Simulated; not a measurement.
# V, r2SCAN: a self-consistent calculation at fixed positions

Program: an electronic-structure code (development build), plane waves with its own PAW datasets. The system is an isolated atom, molecule or cluster in a periodic box.

## Input

Lengths are in Å, energies in eV and positions fractional. Keys for the starting density, mixing and convergence are left out.

```yaml
crystal:
  lattice:
    - [11.646915, 0.0, 0.0]
    - [0.0, 9.689419, 0.0]
    - [0.0, 0.0, 11.655326]
  atoms:
    - { symbol: V, position: [0.758873, 0.844468, 0.419783] }
kpoints:
  mp_grid: { grid: [1, 1, 1], shift: [0.0, 0.0, 0.0] }
magnetization:
  spin_polarized: false
scf:
  occupations: { method: gaussian, width: 0.0953 }
  lower_state_search: "off"
hamiltonian:
  pseudopotentials: { kind: paw }
  xc: r2scan
basis:
  ecutwfc: 500
```

## Result

- Free energy: -2908.9998 eV per cell, -2908.9998 eV per atom (its zero depends on the PAW datasets)
- Energy extrapolated to zero smearing: -2908.9493 eV per cell
- Valence electrons: 13
- k-points at the start of the run: 1
- Spin: not polarised

Electrons near each atom are the smooth valence density's integral over a sphere (radii in Å: V 1.40). The spheres may overlap, only waves up to 11 Å⁻¹ are summed, and the values aren't ionic charges.

| Atom | Electrons |
|---|---|
| V 1 | 11.42 |

Long-wave Fourier components of the smooth valence density, as its integral over the cell times exp(-iG·r), in electrons:

| h k l | d, Å | Re | Im |
|---|---|---|---|
| 0 0 1 | 11.655 | -10.9 | -6.01 |
| 1 0 0 | 11.647 | 0.69 | 12.4 |
| 0 1 0 | 9.689 | 6.83 | 10.1 |
| 1 0 1 | 8.239 | 5.19 | -10.8 |
| 1 0 -1 | 8.239 | -6.35 | -10.1 |
| 0 1 1 | 7.451 | -1.05 | -11.7 |
| 0 1 -1 | 7.451 | -10.5 | -5.36 |
| 1 1 0 | 7.449 | -9.36 | 7.10 |
| 1 -1 0 | 7.449 | 10.1 | 6.02 |
| 1 1 1 | 6.277 | 11.2 | -1.64 |
| 1 1 -1 | 6.277 | 4.60 | -10.4 |
| 1 -1 1 | 6.277 | -5.72 | -9.78 |
| 1 -1 -1 | 6.277 | -11.3 | -0.38 |
| 0 0 2 | 5.828 | 5.93 | 9.40 |

This state isn't known to be the ground state.
